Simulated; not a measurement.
# SnUNi, a composed functional +U: a self-consistent calculation at fixed positions

Program: an electronic-structure code (development build), plane waves with its own PAW datasets. The cell matches entry 1522659 of the Crystallography Open Database, at 1.047 times its volume per atom.

## Input

Lengths are in Å, energies in eV and positions fractional. Keys for the starting density, mixing and convergence are left out.

```yaml
crystal:
  lattice:
    - [0.0, 3.24159323, 3.24159323]
    - [3.24159323, 0.0, 3.24159323]
    - [3.24159323, 3.24159323, 0.0]
  atoms:
    - { symbol: Sn, position: [0.0, 0.0, 0.0] }
    - { symbol: U, position: [0.5, 0.5, 0.5] }
    - { symbol: Ni, position: [0.25, 0.25, 0.25] }
kpoints:
  mp_grid: { grid: [5, 5, 5], shift: [0.0, 0.0, 0.0] }
magnetization:
  spin_polarized: false
scf:
  occupations: { method: fermi_dirac, width: 0.092 }
hamiltonian:
  pseudopotentials: { kind: paw }
  xc:
    exchange: { pbe: { weight: 1.0, kappa: 1.252, mu: 0.1979 } }
    correlation: pbe
  hubbard:
    projectors: all-electron-ortho-atomic
    sites: [{ species: U, l: f, u_eff: 6.04 }]
basis:
  ecutwfc: 420
```

## Result

- Free energy: -25899.8373 eV per cell, -8633.2791 eV per atom (its zero depends on the PAW datasets)
- Energy extrapolated to zero smearing: -25899.8318 eV per cell
- Valence electrons: 46
- k-points at the start of the run: 63 (the crystal's symmetry wasn't imposed)
- Spin: not polarised

Electrons near each atom are the smooth valence density's integral over a sphere (radii in Å: Sn 1.40, U 1.40, Ni 1.38). The spheres may overlap, only waves up to 11 Å⁻¹ are summed, and the values aren't ionic charges.

| Atom | Electrons |
|---|---|
| Sn 1 | 12.40 |
| U 2 | 10.77 |
| Ni 3 | 17.75 |

Eigenvalues of the Hubbard occupation matrices (for one spin):

- U 2 5f: 0.02 0.02 0.02 0.03 0.03 0.03 0.99

Long-wave Fourier components of the smooth valence density, as the integral over the cell of the density times exp(-iG·r), in electrons:

| h k l | d, Å | Re | Im |
|---|---|---|---|
| 0 0 1 | 3.743 | 2.36 | -15.0 |
| 0 1 0 | 3.743 | 2.36 | -15.0 |
| 1 0 0 | 3.743 | 2.36 | -15.0 |
| 1 1 1 | 3.743 | 2.36 | 15.0 |
| 0 1 1 | 3.242 | 0.59 | -0.02 |
| 1 0 1 | 3.242 | 0.59 | -0.02 |
| 1 1 0 | 3.242 | 0.59 | -0.02 |
| 0 1 -1 | 2.292 | 20.8 | 0.00 |
| 1 0 -1 | 2.292 | 20.8 | 0.00 |
| 1 1 2 | 2.292 | 20.7 | 0.00 |
| 1 2 1 | 2.292 | 20.7 | 0.00 |
| 1 -1 0 | 2.292 | 20.8 | 0.00 |
| 2 1 1 | 2.292 | 20.7 | 0.00 |
| 0 1 2 | 1.955 | 3.25 | 10.2 |

This state isn't known to be the ground state. Spin polarisation was switched off, and a magnetic state may lie much lower.
